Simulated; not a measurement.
# Cu2C3Rb2, a composed functional: a self-consistent calculation at fixed positions

Program: an electronic-structure code (development build), plane waves with its own PAW datasets. The cell is a crystal's, with a point defect. It was generated, and needn't be a real material.

## Input

Lengths are in Å, energies in eV and positions fractional. Keys for the starting density, mixing and convergence are left out.

```yaml
crystal:
  lattice:
    - [4.79368, 0.004302, -0.003267]
    - [0.004302, 4.860019, 0.005731]
    - [-0.005495, 0.009639, 8.180011]
  atoms:
    - { symbol: Cu, position: [0.501016, 0.511111, 0.993414] }
    - { symbol: Cu, position: [0.508778, 0.495561, 0.493576] }
    - { symbol: C, position: [0.524723, 0.124396, 0.996232] }
    - { symbol: C, position: [0.896237, 0.492513, 0.510162] }
    - { symbol: C, position: [0.52005, 0.868991, 0.995266] }
    - { symbol: Rb, position: [0.9863, 0.996763, 0.244667] }
    - { symbol: Rb, position: [0.039201, 0.001627, 0.752452] }
kpoints:
  mp_grid: { grid: [4, 4, 3], shift: [0.0, 0.5, 0.0] }
magnetization:
  spin_polarized: false
scf:
  occupations: { method: fermi_dirac }
  lower_state_search: "off"
hamiltonian:
  pseudopotentials: { kind: paw }
  xc:
    exchange: { pbe: { weight: 1.0, kappa: 0.566, mu: 0.1331 } }
    correlation: pbesol
total_charge: 1
basis:
  ecutwfc: 420
```

## Result

- Free energy: -20360.7485 eV per cell, -2908.6784 eV per atom (its zero depends on the PAW datasets)
- Energy extrapolated to zero smearing: -20360.6390 eV per cell
- Valence electrons: 67
- k-points at the start of the run: 24
- Spin: not polarised

Electrons near each atom are the smooth valence density's integral over a sphere (radii in Å: Cu 1.40, C 1.06, Rb 1.40). The spheres may overlap, only waves up to 11 Å⁻¹ are summed, and the values aren't ionic charges.

| Atom | Electrons |
|---|---|
| Cu 1 | 19.00 |
| Cu 2 | 18.25 |
| C 3 | 4.27 |
| C 4 | 3.19 |
| C 5 | 4.41 |
| Rb 6 | 7.39 |
| Rb 7 | 7.40 |

Long-wave Fourier components of the smooth valence density, as its integral over the cell times exp(-iG·r), in electrons:

| h k l | d, Å | Re | Im |
|---|---|---|---|
| 0 0 1 | 8.180 | 4.31 | 0.48 |
| 0 1 0 | 4.860 | -19.5 | 0.72 |
| 1 0 0 | 4.794 | -25.2 | 2.99 |
| 0 1 1 | 4.183 | 7.63 | 1.74 |
| 0 1 -1 | 4.174 | 7.42 | 1.92 |
| 1 0 -1 | 4.138 | -10.1 | -1.61 |
| 1 0 1 | 4.133 | -6.46 | -1.97 |
| 0 0 2 | 4.090 | 29.9 | 2.37 |
| 1 1 0 | 3.416 | 34.5 | -3.57 |
| 1 -1 0 | 3.410 | 34.2 | -2.00 |
| 1 1 1 | 3.153 | 0.34 | 0.87 |
| 1 1 -1 | 3.151 | -3.07 | 1.49 |
| 1 -1 -1 | 3.150 | -2.54 | 4.38 |
| 1 -1 1 | 3.144 | 0.02 | 3.76 |

This state isn't known to be the ground state.
